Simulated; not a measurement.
# Cl8Th2, a composed functional: a self-consistent calculation at fixed positions

Program: an electronic-structure code (development build), plane waves with its own PAW datasets. The cell is disordered. It was generated, and needn't be a real material.

## Input

Lengths are in Å, energies in eV and positions fractional. Keys for the starting density, mixing and convergence are left out.

```yaml
crystal:
  lattice:
    - [5.962689, -1.695079, 1.126747]
    - [1.351781, 7.664506, -0.198178]
    - [-0.62591, 0.164131, 6.233906]
  atoms:
    - { symbol: Cl, position: [0.153471, 0.589596, 0.69178] }
    - { symbol: Cl, position: [0.517218, 0.567018, 0.962254] }
    - { symbol: Cl, position: [0.699792, 0.409083, 0.622166] }
    - { symbol: Cl, position: [0.588513, 0.31162, 0.227021] }
    - { symbol: Cl, position: [0.043165, 0.841679, 0.967218] }
    - { symbol: Cl, position: [0.189979, 0.280907, 0.85852] }
    - { symbol: Cl, position: [0.850017, 0.732663, 0.483481] }
    - { symbol: Cl, position: [0.169841, 0.601923, 0.235477] }
    - { symbol: Th, position: [0.573548, 0.99641, 0.833264] }
    - { symbol: Th, position: [0.058701, 0.15272, 0.363577] }
kpoints:
  mp_grid: { grid: [3, 3, 3], shift: [0.0, 0.5, 0.0] }
magnetization:
  spin_polarized: false
scf:
  occupations: { method: fermi_dirac }
  lower_state_search: "off"
hamiltonian:
  pseudopotentials: { kind: paw }
  xc: { exchange: r2scan, correlation: pbe }
basis:
  ecutwfc: 500
```

## Result

- Free energy: -35157.0044 eV per cell, -3515.7004 eV per atom (its zero depends on the PAW datasets)
- Energy extrapolated to zero smearing: -35156.8143 eV per cell
- Valence electrons: 80
- k-points at the start of the run: 14
- Spin: not polarised

Electrons near each atom are the smooth valence density's integral over a sphere (radii in Å: Cl 1.28, Th 1.40). The spheres may overlap, only waves up to 11 Å⁻¹ are summed, and the values aren't ionic charges.

| Atom | Electrons |
|---|---|
| Cl 1 | 6.12 |
| Cl 2 | 6.08 |
| Cl 3 | 6.13 |
| Cl 4 | 6.13 |
| Cl 5 | 6.13 |
| Cl 6 | 6.14 |
| Cl 7 | 6.10 |
| Cl 8 | 6.08 |
| Th 9 | 8.20 |
| Th 10 | 8.21 |

Long-wave Fourier components of the smooth valence density, as its integral over the cell times exp(-iG·r), in electrons:

| h k l | d, Å | Re | Im |
|---|---|---|---|
| 0 1 0 | 7.742 | -7.76 | -1.57 |
| 0 0 1 | 6.249 | 3.11 | 5.62 |
| 1 0 0 | 6.248 | 5.35 | -2.12 |
| 1 -1 0 | 5.130 | 2.96 | -3.09 |
| 0 1 -1 | 4.884 | 6.67 | 1.68 |
| 0 1 1 | 4.841 | -0.43 | 3.03 |
| 1 1 0 | 4.632 | 3.34 | 9.29 |
| 1 0 1 | 4.594 | -10.6 | -12.6 |
| 1 0 -1 | 4.261 | -7.51 | -2.31 |
| 1 -1 1 | 4.103 | -1.86 | -1.08 |
| 0 2 0 | 3.871 | -2.23 | -4.79 |
| 1 -1 -1 | 3.840 | 4.02 | 6.26 |
| 1 1 1 | 3.814 | 2.57 | -5.13 |
| 1 1 -1 | 3.635 | 2.87 | 11.4 |

This state isn't known to be the ground state.
